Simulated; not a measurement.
# CsBr3Sn, PBE0: a self-consistent calculation at fixed positions

Program: an electronic-structure code (development build), plane waves with its own PAW datasets. The cell is a known structure type with other elements put in, at an estimated volume. It was generated, and needn't be a real material.

## Input

Lengths are in Å, energies in eV and positions fractional. Keys for the starting density, mixing and convergence are left out.

```yaml
crystal:
  lattice:
    - [5.837082, 0.0, 0.0]
    - [0.0, 5.837082, 0.0]
    - [0.0, 0.0, 5.837082]
  atoms:
    - { symbol: Cs, position: [0.0, 0.0, 0.0] }
    - { symbol: Br, position: [0.0, 0.5, 0.5] }
    - { symbol: Br, position: [0.5, 0.0, 0.5] }
    - { symbol: Br, position: [0.5, 0.5, 0.0] }
    - { symbol: Sn, position: [0.5, 0.5, 0.5] }
kpoints:
  mp_grid: { grid: [2, 2, 2], shift: [0, 0, 0] }
magnetization:
  spin_polarized: false
scf:
  occupations: { method: fermi_dirac, width: 0.0475 }
hamiltonian:
  pseudopotentials: { kind: paw }
  xc: pbe0
basis:
  ecutwfc: 420
```

## Result

The hybrid ran on the mesh above. Its free energy and density were then corrected to a 3×3×3 mesh, by adding the change that a PBE run showed between the two meshes.

- Free energy: -20063.3081 eV per cell, -4012.6616 eV per atom (its zero depends on the PAW datasets)
- Valence electrons: 44
- k-points at the start of the run: 4
- Spin: not polarised

Electrons near each atom are the smooth valence density's integral over a sphere (radii in Å: Cs 1.40, Br 1.40, Sn 1.40). The spheres may overlap, only waves up to 11 Å⁻¹ are summed, and the values aren't ionic charges.

| Atom | Electrons |
|---|---|
| Cs 1 | 6.67 |
| Br 2 | 6.10 |
| Br 3 | 6.10 |
| Br 4 | 6.10 |
| Sn 5 | 11.94 |

Long-wave Fourier components of the smooth valence density, as its integral over the cell times exp(-iG·r), in electrons:

| h k l | d, Å | Re | Im |
|---|---|---|---|
| 0 0 1 | 5.837 | -10.8 | 0.00 |
| 0 1 0 | 5.837 | -10.8 | 0.00 |
| 1 0 0 | 5.837 | -10.8 | 0.00 |
| 0 1 1 | 4.127 | 10.3 | 0.00 |
| 0 1 -1 | 4.127 | 10.3 | 0.00 |
| 1 0 1 | 4.127 | 10.3 | 0.00 |
| 1 0 -1 | 4.127 | 10.3 | 0.00 |
| 1 1 0 | 4.127 | 10.3 | 0.00 |
| 1 -1 0 | 4.127 | 10.3 | 0.00 |
| 1 1 1 | 3.370 | 5.36 | 0.00 |
| 1 1 -1 | 3.370 | 5.36 | 0.00 |
| 1 -1 1 | 3.370 | 5.36 | 0.00 |
| 1 -1 -1 | 3.370 | 5.36 | 0.00 |
| 0 0 2 | 2.918 | 18.9 | 0.00 |

This state isn't known to be the ground state.
